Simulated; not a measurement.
# Co4F4O12, PBE +U: a self-consistent calculation at fixed positions

Program: an electronic-structure code (development build), plane waves with its own PAW datasets. The cell is a known structure type with other elements put in, at an estimated volume. It was generated, and needn't be a real material.

## Input

Lengths are in Å, energies in eV and positions fractional. Keys for the starting density, mixing and convergence are left out.

```yaml
crystal:
  lattice:
    - [2.3188267, 4.01632214, 0.0]
    - [-4.6376534, 8.03264428, 0.0]
    - [-2.3188267, 1.33877102, 5.03726434]
  atoms:
    - { symbol: Co, position: [0.0, 0.0, 0.0], spin: 3.0 }
    - { symbol: Co, position: [0.0, 0.5, 0.0], spin: 3.0 }
    - { symbol: Co, position: [0.5, 0.0, 0.5], spin: -3.0 }
    - { symbol: Co, position: [0.5, 0.5, 0.5], spin: -3.0 }
    - { symbol: F, position: [0.25, 0.25, 0.75], spin: 0.0 }
    - { symbol: F, position: [0.25, 0.75, 0.75], spin: 0.0 }
    - { symbol: F, position: [0.75, 0.25, 0.25], spin: 0.0 }
    - { symbol: F, position: [0.75, 0.75, 0.25], spin: 0.0 }
    - { symbol: O, position: [0.5267, 0.11165, 0.75], spin: 0.0 }
    - { symbol: O, position: [0.5267, 0.61165, 0.75], spin: 0.0 }
    - { symbol: O, position: [0.25, 0.38835, 0.75], spin: 0.0 }
    - { symbol: O, position: [0.25, 0.88835, 0.75], spin: 0.0 }
    - { symbol: O, position: [0.9733, 0.25, 0.75], spin: 0.0 }
    - { symbol: O, position: [0.9733, 0.75, 0.75], spin: 0.0 }
    - { symbol: O, position: [0.4733, 0.38835, 0.25], spin: 0.0 }
    - { symbol: O, position: [0.4733, 0.88835, 0.25], spin: 0.0 }
    - { symbol: O, position: [0.75, 0.11165, 0.25], spin: 0.0 }
    - { symbol: O, position: [0.75, 0.61165, 0.25], spin: 0.0 }
    - { symbol: O, position: [0.0267, 0.25, 0.25], spin: 0.0 }
    - { symbol: O, position: [0.0267, 0.75, 0.25], spin: 0.0 }
kpoints:
  mp_grid: { grid: [5, 3, 4], shift: [0.5, 0.0, 0.5] }
magnetization:
  spin_polarized: true
scf:
  occupations: { method: fermi_dirac }
hamiltonian:
  pseudopotentials: { kind: paw }
  xc: pbe
  hubbard:
    projectors: all-electron-ortho-atomic
    sites: [{ species: Co, l: d, u_eff: 1.08 }]
basis:
  ecutwfc: 420
```

## Result

- Free energy: -30461.5807 eV per cell, -1523.0790 eV per atom (its zero depends on the PAW datasets)
- Energy extrapolated to zero smearing: -30461.4866 eV per cell
- Valence electrons: 168
- k-points at the start of the run: 30
- Spin: collinear
- Total spin moment of the cell: about 0.0 μB

Electrons near each atom are the smooth valence density's integral over a sphere (radii in Å: Co 1.39, F 0.96, O 0.95). The spheres may overlap, only waves up to 11 Å⁻¹ are summed, and the values aren't ionic charges. The spin moments are the program's own, from other spheres that don't overlap.

| Atom | Electrons | Spin moment, μB |
|---|---|---|
| Co 1 | 16.51 | 2.01 |
| Co 2 | 16.51 | 2.01 |
| Co 3 | 16.51 | -2.01 |
| Co 4 | 16.51 | -2.01 |
| F 5 | 7.73 | 0.00 |
| F 6 | 7.73 | 0.00 |
| F 7 | 7.73 | 0.00 |
| F 8 | 7.73 | 0.00 |
| O 9 | 5.98 | 0.00 |
| O 10 | 5.98 | 0.00 |
| O 11 | 5.98 | 0.00 |
| O 12 | 5.98 | 0.00 |
| O 13 | 5.98 | 0.00 |
| O 14 | 5.98 | 0.00 |
| O 15 | 5.98 | 0.00 |
| O 16 | 5.98 | 0.00 |
| O 17 | 5.98 | 0.00 |
| O 18 | 5.98 | 0.00 |
| O 19 | 5.98 | 0.00 |
| O 20 | 5.98 | 0.00 |

Long-wave Fourier components of the smooth valence density, as its integral over the cell times exp(-iG·r), in electrons:

| h k l | d, Å | Re | Im |
|---|---|---|---|
| 0 2 0 | 3.546 | 19.9 | 0.00 |
| 1 0 -1 | 3.546 | 19.9 | 0.00 |
| 1 2 1 | 3.546 | 19.9 | 0.00 |
| 1 2 -1 | 2.752 | 77.2 | 0.00 |
| 0 2 2 | 2.752 | 77.2 | 0.00 |
| 1 0 1 | 2.752 | 77.2 | 0.00 |
| 0 0 2 | 2.519 | -17.3 | 0.00 |
| 1 -2 -1 | 2.319 | 41.4 | 0.00 |
| 1 4 1 | 2.319 | 41.4 | 0.00 |
| 2 2 0 | 2.319 | 41.4 | 0.00 |
| 1 -2 0 | 2.106 | -29.5 | 0.00 |
| 1 -2 -2 | 2.106 | 29.5 | 0.00 |
| 1 4 0 | 2.106 | 29.5 | 0.00 |
| 2 2 -1 | 2.106 | -29.5 | 0.00 |

This state isn't known to be the ground state.
